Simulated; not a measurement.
# CoO, PBE: a self-consistent calculation at fixed positions

Program: an electronic-structure code (development build), plane waves with its own PAW datasets. The cell is a known structure type with other elements put in, at an estimated volume. It was generated, and needn't be a real material.

## Input

Lengths are in Å, energies in eV and positions fractional. Keys for the starting density, mixing and convergence are left out.

```yaml
crystal:
  lattice:
    - [0.0, 2.25329732, 2.25329732]
    - [2.25329732, 0.0, 2.25329732]
    - [2.25329732, 2.25329732, 0.0]
  atoms:
    - { symbol: Co, position: [0.0, 0.0, 0.0], spin: 3.0 }
    - { symbol: O, position: [0.25, 0.25, 0.25] }
kpoints:
  mp_grid: { grid: [7, 7, 7], shift: [0.0, 0.0, 0.0] }
magnetization:
  spin_polarized: true
scf:
  occupations: { method: gaussian, width: 0.039 }
hamiltonian:
  pseudopotentials: { kind: paw }
  xc: pbe
basis:
  ecutwfc: 420
```

## Result

- Free energy: -5692.4332 eV per cell, -2846.2166 eV per atom (its zero depends on the PAW datasets)
- Energy extrapolated to zero smearing: -5692.4325 eV per cell
- Valence electrons: 23
- k-points at the start of the run: 20
- Spin: collinear
- Total spin moment of the cell: about 2.8 μB

Electrons near each atom are the smooth valence density's integral over a sphere (radii in Å: Co 1.39, O 0.95). The spheres may overlap, only waves up to 11 Å⁻¹ are summed, and the values aren't ionic charges. The spin moments are the program's own, from other spheres that don't overlap.

| Atom | Electrons | Spin moment, μB |
|---|---|---|
| Co 1 | 16.96 | 2.26 |
| O 2 | 5.71 | 0.31 |

Long-wave Fourier components of the smooth valence density, as its integral over the cell times exp(-iG·r), in electrons:

| h k l | d, Å | Re | Im |
|---|---|---|---|
| 0 0 1 | 2.602 | 11.6 | -4.03 |
| 0 1 0 | 2.602 | 11.6 | -4.03 |
| 1 0 0 | 2.602 | 11.6 | -4.03 |
| 1 1 1 | 2.602 | 11.6 | 4.03 |
| 0 1 1 | 2.253 | 7.08 | 0.00 |
| 1 0 1 | 2.253 | 7.08 | 0.00 |
| 1 1 0 | 2.253 | 7.08 | 0.00 |
| 0 1 -1 | 1.593 | 9.69 | 0.00 |
| 1 0 -1 | 1.593 | 9.69 | 0.00 |
| 1 1 2 | 1.593 | 9.69 | 0.00 |
| 1 2 1 | 1.593 | 9.69 | 0.00 |
| 1 -1 0 | 1.593 | 9.69 | 0.00 |
| 2 1 1 | 1.593 | 9.69 | 0.00 |
| 0 1 2 | 1.359 | 6.24 | 1.38 |

This state isn't known to be the ground state.
